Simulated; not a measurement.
# Rh3CeB, PBE: a self-consistent calculation at fixed positions

Program: an electronic-structure code (development build), plane waves with its own PAW datasets. The cell matches entry 1511032 of the Crystallography Open Database, at 1.026 times its volume per atom.

## Input

Lengths are in Å, energies in eV and positions fractional. Keys for the starting density, mixing and convergence are left out.

```yaml
crystal:
  lattice:
    - [4.21210346, 0.0, 0.0]
    - [0.0, 4.21210346, 0.0]
    - [0.0, 0.0, 4.21210346]
  atoms:
    - { symbol: Rh, position: [0.0, 0.5, 0.5], spin: 1.0 }
    - { symbol: Rh, position: [0.5, 0.0, 0.5], spin: -1.0 }
    - { symbol: Rh, position: [0.5, 0.5, 0.0], spin: 1.0 }
    - { symbol: Ce, position: [0.0, 0.0, 0.0], spin: -1.0 }
    - { symbol: B, position: [0.5, 0.5, 0.5] }
kpoints:
  mp_grid: { grid: [4, 4, 4], shift: [0.5, 0.5, 0.5] }
magnetization:
  spin_polarized: true
scf:
  occupations: { method: fermi_dirac, width: 0.0332 }
hamiltonian:
  pseudopotentials: { kind: paw }
  xc: pbe
basis:
  ecutwfc: 420
```

## Result

- Free energy: -25943.9592 eV per cell, -5188.7918 eV per atom (its zero depends on the PAW datasets)
- Energy extrapolated to zero smearing: -25943.9498 eV per cell
- Valence electrons: 66
- k-points at the start of the run: 6
- Spin: collinear
- Total spin moment of the cell: about -0.2 μB

Electrons near each atom are the smooth valence density's integral over a sphere (radii in Å: Rh 1.40, Ce 1.40, B 1.15). The spheres may overlap, only waves up to 11 Å⁻¹ are summed, and the values aren't ionic charges. The spin moments are the program's own, from other spheres that don't overlap.

| Atom | Electrons | Spin moment, μB |
|---|---|---|
| Rh 1 | 16.49 | 0.02 |
| Rh 2 | 16.49 | 0.02 |
| Rh 3 | 16.49 | 0.02 |
| Ce 4 | 9.44 | -0.25 |
| B 5 | 3.36 | 0.00 |

Long-wave Fourier components of the smooth valence density, as its integral over the cell times exp(-iG·r), in electrons:

| h k l | d, Å | Re | Im |
|---|---|---|---|
| 0 0 1 | 4.212 | -8.16 | 0.00 |
| 0 1 0 | 4.212 | -8.16 | 0.00 |
| 1 0 0 | 4.212 | -8.16 | 0.00 |
| 0 1 1 | 2.978 | -4.87 | 0.00 |
| 0 1 -1 | 2.978 | -4.87 | 0.00 |
| 1 0 1 | 2.978 | -4.87 | 0.00 |
| 1 0 -1 | 2.978 | -4.87 | 0.00 |
| 1 1 0 | 2.978 | -4.87 | 0.00 |
| 1 -1 0 | 2.978 | -4.87 | 0.00 |
| 1 1 1 | 2.432 | 28.0 | 0.00 |
| 1 1 -1 | 2.432 | 28.0 | 0.00 |
| 1 -1 1 | 2.432 | 28.0 | 0.00 |
| 1 -1 -1 | 2.432 | 28.0 | 0.00 |
| 0 0 2 | 2.106 | 24.0 | 0.00 |

This state isn't known to be the ground state. An open f shell has many self-consistent states, and a run often ends in a higher one.
